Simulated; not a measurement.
# Pb2O6Rb4, PBE: a self-consistent calculation at fixed positions

Program: an electronic-structure code (development build), plane waves with its own PAW datasets. The cell is strained, with displaced atoms. It was generated, and needn't be a real material.

## Input

Lengths are in Å, energies in eV and positions fractional. Keys for the starting density, mixing and convergence are left out.

```yaml
crystal:
  lattice:
    - [5.297946, 3.532108, 0.112779]
    - [5.452323, -3.755371, 0.053336]
    - [-0.092131, -0.04768, -6.033801]
  atoms:
    - { symbol: Pb, position: [0.081554, 0.910334, 0.746173] }
    - { symbol: Pb, position: [0.898421, 0.108894, 0.271014] }
    - { symbol: O, position: [0.104343, 0.147543, 0.000951] }
    - { symbol: O, position: [0.913427, 0.862455, 0.492289] }
    - { symbol: O, position: [0.879241, 0.868352, 0.980132] }
    - { symbol: O, position: [0.137212, 0.122425, 0.475732] }
    - { symbol: O, position: [0.377196, 0.618931, 0.802493] }
    - { symbol: O, position: [0.600918, 0.381622, 0.325516] }
    - { symbol: Rb, position: [0.482734, 0.177874, 0.752445] }
    - { symbol: Rb, position: [0.547511, 0.791322, 0.232833] }
    - { symbol: Rb, position: [0.778909, 0.515812, 0.756259] }
    - { symbol: Rb, position: [0.179076, 0.500227, 0.218555] }
kpoints:
  mp_grid: { grid: [3, 3, 3], shift: [0.5, 0.0, 0.5] }
magnetization:
  spin_polarized: false
scf:
  occupations: { method: fermi_dirac }
  lower_state_search: "off"
hamiltonian:
  pseudopotentials: { kind: paw }
  xc: pbe
basis:
  ecutwfc: 420
```

## Result

- Free energy: -40284.2796 eV per cell, -3357.0233 eV per atom (its zero depends on the PAW datasets)
- Energy extrapolated to zero smearing: -40284.2793 eV per cell
- Valence electrons: 100
- k-points at the start of the run: 14
- Spin: not polarised

Electrons near each atom are the smooth valence density's integral over a sphere (radii in Å: Pb 1.40, O 0.95, Rb 1.40). The spheres may overlap, only waves up to 11 Å⁻¹ are summed, and the values aren't ionic charges.

| Atom | Electrons |
|---|---|
| Pb 1 | 12.46 |
| Pb 2 | 12.39 |
| O 3 | 5.58 |
| O 4 | 5.75 |
| O 5 | 5.63 |
| O 6 | 5.67 |
| O 7 | 5.55 |
| O 8 | 5.55 |
| Rb 9 | 7.49 |
| Rb 10 | 7.49 |
| Rb 11 | 7.54 |
| Rb 12 | 7.51 |

Long-wave Fourier components of the smooth valence density, as its integral over the cell times exp(-iG·r), in electrons:

| h k l | d, Å | Re | Im |
|---|---|---|---|
| 0 1 0 | 6.149 | 16.0 | 0.09 |
| 0 0 1 | 6.031 | 0.10 | 0.15 |
| 1 0 0 | 5.912 | 18.2 | 1.47 |
| 1 1 0 | 5.370 | 21.8 | 0.36 |
| 0 1 -1 | 4.313 | 6.35 | 2.24 |
| 0 1 1 | 4.298 | -10.9 | 4.62 |
| 1 0 -1 | 4.289 | -7.94 | -1.29 |
| 1 0 1 | 4.158 | 6.82 | -3.32 |
| 1 1 -1 | 4.074 | -2.95 | -1.05 |
| 1 1 1 | 3.950 | -4.47 | 1.34 |
| 1 -1 0 | 3.641 | 23.2 | -0.30 |
| 1 2 0 | 3.268 | 0.95 | 0.29 |
| 2 1 0 | 3.160 | 7.17 | 1.95 |
| 1 -1 -1 | 3.141 | -23.4 | 6.04 |

This state isn't known to be the ground state.
